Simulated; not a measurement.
# Ni2O4, a composed functional: a self-consistent calculation at fixed positions

Program: an electronic-structure code (development build), plane waves with its own PAW datasets. The cell matches entry 1522025 of the Crystallography Open Database, at 1.030 times its volume per atom.

## Input

Lengths are in Å, energies in eV and positions fractional. Keys for the starting density, mixing and convergence are left out.

```yaml
crystal:
  lattice:
    - [0.0, 5.684358, 0.0]
    - [2.462023, -1.421089, 0.0]
    - [-1.623358, 0.0, -4.570463]
  atoms:
    - { symbol: Ni, position: [0.0, 0.0, 0.0], spin: 2.0 }
    - { symbol: Ni, position: [0.5, 0.0, 0.0], spin: 2.0 }
    - { symbol: O, position: [0.131, 0.524, 0.769] }
    - { symbol: O, position: [0.631, 0.524, 0.769] }
    - { symbol: O, position: [0.369, 0.476, 0.231] }
    - { symbol: O, position: [0.869, 0.476, 0.231] }
kpoints:
  mp_grid: { grid: [4, 8, 4], shift: [0.0, 0.5, 0.5] }
magnetization:
  spin_polarized: true
scf:
  occupations: { method: fermi_dirac }
hamiltonian:
  pseudopotentials: { kind: paw }
  xc: { exchange: r2scan, correlation: pbe }
basis:
  ecutwfc: 500
```

## Result

- Free energy: -13957.9937 eV per cell, -2326.3323 eV per atom (its zero depends on the PAW datasets)
- Energy extrapolated to zero smearing: -13957.9934 eV per cell
- Valence electrons: 60
- k-points at the start of the run: 64
- Spin: collinear, with every site's spin moment under 0.01 μB

Electrons near each atom are the smooth valence density's integral over a sphere (radii in Å: Ni 1.38, O 0.95). The spheres may overlap, only waves up to 11 Å⁻¹ are summed, and the values aren't ionic charges.

| Atom | Electrons |
|---|---|
| Ni 1 | 18.34 |
| Ni 2 | 18.34 |
| O 3 | 5.55 |
| O 4 | 5.55 |
| O 5 | 5.55 |
| O 6 | 5.55 |

Long-wave Fourier components of the smooth valence density, as its integral over the cell times exp(-iG·r), in electrons:

| h k l | d, Å | Re | Im |
|---|---|---|---|
| 0 0 1 | 4.571 | 33.3 | 0.00 |
| 2 0 0 | 2.424 | 22.7 | 0.00 |
| 2 -1 0 | 2.424 | 22.7 | 0.00 |
| 0 1 -1 | 2.422 | 24.3 | 0.00 |
| 0 1 0 | 2.320 | 9.16 | 0.00 |
| 2 0 -1 | 2.315 | 9.01 | 0.00 |
| 2 -1 1 | 2.315 | 9.01 | 0.00 |
| 0 0 2 | 2.285 | 9.58 | 0.00 |
| 2 0 1 | 2.001 | 32.4 | 0.00 |
| 2 -1 -1 | 2.001 | 32.4 | 0.00 |
| 0 1 -2 | 1.996 | 32.5 | 0.00 |
| 0 1 1 | 1.836 | 16.5 | 0.00 |
| 2 0 -2 | 1.830 | 17.6 | 0.00 |
| 2 -1 2 | 1.830 | 17.6 | 0.00 |

This state isn't known to be the ground state.
